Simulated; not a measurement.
# Cs4Mn2F12Tb2, r2SCAN +U: a self-consistent calculation at fixed positions

Program: an electronic-structure code (development build), plane waves with its own PAW datasets. The cell is a slab in vacuum. It was generated, and needn't be a real material.

## Input

Lengths are in Å, energies in eV and positions fractional. Keys for the starting density, mixing and convergence are left out.

```yaml
crystal:
  lattice:
    - [6.205797, 0.0, 0.0]
    - [-3.121257, 5.376267, 0.0]
    - [0.0, 0.0, 17.812128]
  atoms:
    - { symbol: Cs, position: [0.45424, 0.54348, 0.172302], spin: 0.0 }
    - { symbol: Cs, position: [0.794232, 0.238747, 0.452933], spin: 0.0 }
    - { symbol: Cs, position: [0.812212, 0.209417, 0.025488], spin: 0.0 }
    - { symbol: Cs, position: [0.164233, 0.896097, 0.334861], spin: 0.0 }
    - { symbol: Mn, position: [0.119649, 0.851837, 0.109887], spin: 4.5 }
    - { symbol: Mn, position: [0.477075, 0.556864, 0.385444], spin: -4.5 }
    - { symbol: F, position: [0.438505, 0.036699, 0.172418], spin: 0.0 }
    - { symbol: F, position: [0.788131, 0.678732, 0.456948], spin: 0.0 }
    - { symbol: F, position: [0.270366, 0.17705, 0.035717], spin: 0.0 }
    - { symbol: F, position: [0.621278, 0.842051, 0.32361], spin: 0.0 }
    - { symbol: F, position: [0.813831, 0.733848, 0.043766], spin: 0.0 }
    - { symbol: F, position: [0.151966, 0.41406, 0.326981], spin: 0.0 }
    - { symbol: F, position: [0.982823, 0.574554, 0.16758], spin: 0.0 }
    - { symbol: F, position: [0.338559, 0.2667, 0.453606], spin: 0.0 }
    - { symbol: F, position: [0.014773, 0.006518, 0.16816], spin: 0.0 }
    - { symbol: F, position: [0.321231, 0.685065, 0.455374], spin: 0.0 }
    - { symbol: F, position: [0.266412, 0.69906, 0.037926], spin: 0.0 }
    - { symbol: F, position: [0.579601, 0.381705, 0.331033], spin: 0.0 }
    - { symbol: Tb, position: [0.784921, 0.184625, 0.260907], spin: 6.0 }
    - { symbol: Tb, position: [0.151145, 0.905874, 0.531992], spin: -6.0 }
kpoints:
  mp_grid: { grid: [4, 4, 1], shift: [0.0, 0.0, 0.0] }
magnetization:
  spin_polarized: true
scf:
  occupations: { method: fermi_dirac }
hamiltonian:
  pseudopotentials: { kind: paw }
  xc: r2scan
  hubbard:
    projectors: all-electron-ortho-atomic
    sites:
      - { species: Mn, l: d, u_eff: 1.34 }
      - { species: Tb, l: f, u_eff: 4.91 }
basis:
  ecutwfc: 500
```

## Result

- Free energy: -60201.2648 eV per cell, -3010.0632 eV per atom (its zero depends on the PAW datasets)
- Energy extrapolated to zero smearing: -60201.2022 eV per cell
- Valence electrons: 188
- k-points at the start of the run: 10
- Spin: collinear
- Total spin moment of the cell: about -1.5 μB

Electrons near each atom are the smooth valence density's integral over a sphere (radii in Å: Cs 1.40, Mn 1.40, F 0.96, Tb 1.40). The spheres may overlap, only waves up to 11 Å⁻¹ are summed, and the values aren't ionic charges. The spin moments are the program's own, from other spheres that don't overlap.

| Atom | Electrons | Spin moment, μB |
|---|---|---|
| Cs 1 | 6.70 | 0.00 |
| Cs 2 | 6.72 | -0.02 |
| Cs 3 | 6.68 | 0.00 |
| Cs 4 | 6.73 | 0.00 |
| Mn 5 | 15.17 | 3.31 |
| Mn 6 | 15.22 | -3.82 |
| F 7 | 6.74 | 0.03 |
| F 8 | 6.75 | -0.03 |
| F 9 | 6.67 | -0.01 |
| F 10 | 6.83 | -0.05 |
| F 11 | 6.71 | 0.07 |
| F 12 | 6.77 | -0.04 |
| F 13 | 6.79 | 0.04 |
| F 14 | 6.77 | -0.03 |
| F 15 | 6.81 | 0.02 |
| F 16 | 6.76 | -0.04 |
| F 17 | 6.68 | -0.03 |
| F 18 | 6.83 | -0.06 |
| Tb 19 | 16.89 | 5.05 |
| Tb 20 | 16.84 | -5.00 |

Long-wave Fourier components of the smooth valence density, as its integral over the cell times exp(-iG·r), in electrons:

| h k l | d, Å | Re | Im |
|---|---|---|---|
| 0 0 1 | 17.812 | -18.4 | -101 |
| 0 0 2 | 8.906 | 22.4 | -1.39 |
| 0 0 3 | 5.937 | -5.61 | -30.5 |
| 1 -1 0 | 5.383 | 2.33 | -17.2 |
| 0 1 0 | 5.376 | 9.86 | 13.9 |
| 1 0 0 | 5.367 | 6.73 | -16.0 |
| 1 -1 1 | 5.153 | -5.57 | 0.21 |
| 1 -1 -1 | 5.153 | -15.2 | -5.19 |
| 0 1 1 | 5.147 | 8.47 | 0.84 |
| 0 1 -1 | 5.147 | 12.8 | -2.38 |
| 1 0 1 | 5.139 | 20.9 | 6.97 |
| 1 0 -1 | 5.139 | 11.9 | 0.05 |
| 1 -1 2 | 4.607 | -16.3 | -12.5 |
| 1 -1 -2 | 4.607 | 44.0 | -34.9 |

This state isn't known to be the ground state. An open f shell has many self-consistent states, and a run often ends in a higher one.
